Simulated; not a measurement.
# Sc8Pt4, r2SCAN: a self-consistent calculation at fixed positions

Program: an electronic-structure code (development build), plane waves with its own PAW datasets. The cell is disordered. It was generated, and needn't be a real material.

## Input

Lengths are in Å, energies in eV and positions fractional. Keys for the starting density, mixing and convergence are left out.

```yaml
crystal:
  lattice:
    - [5.722639, -0.257607, 1.000615]
    - [-0.0998, 6.356487, 0.753213]
    - [-0.434315, 0.408806, 6.89089]
  atoms:
    - { symbol: Sc, position: [0.88253, 0.320187, 0.193819] }
    - { symbol: Sc, position: [0.714792, 0.986248, 0.52917] }
    - { symbol: Sc, position: [0.27263, 0.822983, 0.752776] }
    - { symbol: Sc, position: [0.120367, 0.251495, 0.565166] }
    - { symbol: Sc, position: [0.582481, 0.455625, 0.507415] }
    - { symbol: Sc, position: [0.324647, 0.560291, 0.166964] }
    - { symbol: Sc, position: [0.716505, 0.592436, 0.860674] }
    - { symbol: Sc, position: [0.221999, 0.998864, 0.184313] }
    - { symbol: Pt, position: [0.999778, 0.661424, 0.512979] }
    - { symbol: Pt, position: [0.7932, 0.754918, 0.21003] }
    - { symbol: Pt, position: [0.880506, 0.997856, 0.882815] }
    - { symbol: Pt, position: [0.499416, 0.165037, 0.846636] }
kpoints:
  mp_grid: { grid: [3, 3, 3], shift: [0.0, 0.0, 0.5] }
magnetization:
  spin_polarized: false
scf:
  occupations: { method: cold, width: 0.0437 }
  lower_state_search: "off"
hamiltonian:
  pseudopotentials: { kind: paw }
  xc: r2scan
basis:
  ecutwfc: 500
```

## Result

- Free energy: -67276.2030 eV per cell, -5606.3503 eV per atom (its zero depends on the PAW datasets)
- Energy extrapolated to zero smearing: -67276.2013 eV per cell
- Valence electrons: 160
- k-points at the start of the run: 14
- Spin: not polarised

Electrons near each atom are the smooth valence density's integral over a sphere (radii in Å: Sc 1.40, Pt 1.40). The spheres may overlap, only waves up to 11 Å⁻¹ are summed, and the values aren't ionic charges.

| Atom | Electrons |
|---|---|
| Sc 1 | 9.61 |
| Sc 2 | 9.69 |
| Sc 3 | 9.61 |
| Sc 4 | 9.61 |
| Sc 5 | 9.72 |
| Sc 6 | 9.54 |
| Sc 7 | 9.64 |
| Sc 8 | 9.48 |
| Pt 9 | 17.21 |
| Pt 10 | 17.22 |
| Pt 11 | 17.24 |
| Pt 12 | 17.10 |

Long-wave Fourier components of the smooth valence density, as its integral over the cell times exp(-iG·r), in electrons:

| h k l | d, Å | Re | Im |
|---|---|---|---|
| 0 0 1 | 6.762 | -0.53 | 6.73 |
| 0 1 0 | 6.290 | 9.30 | 13.4 |
| 1 0 0 | 5.772 | 13.3 | 21.7 |
| 0 1 1 | 5.091 | 28.2 | 12.9 |
| 1 0 1 | 4.665 | -9.95 | -8.26 |
| 1 -1 0 | 4.384 | 12.5 | -14.9 |
| 0 1 -1 | 4.236 | 5.29 | -20.0 |
| 1 0 -1 | 4.158 | -11.1 | 14.9 |
| 1 1 0 | 4.132 | -4.37 | 15.0 |
| 1 1 1 | 3.895 | -2.11 | 1.37 |
| 1 -1 -1 | 3.746 | -0.41 | 9.54 |
| 1 -1 1 | 3.615 | 12.7 | -6.20 |
| 0 0 2 | 3.381 | -5.38 | -0.95 |
| 1 1 -1 | 3.245 | 18.1 | -9.69 |

This state isn't known to be the ground state.
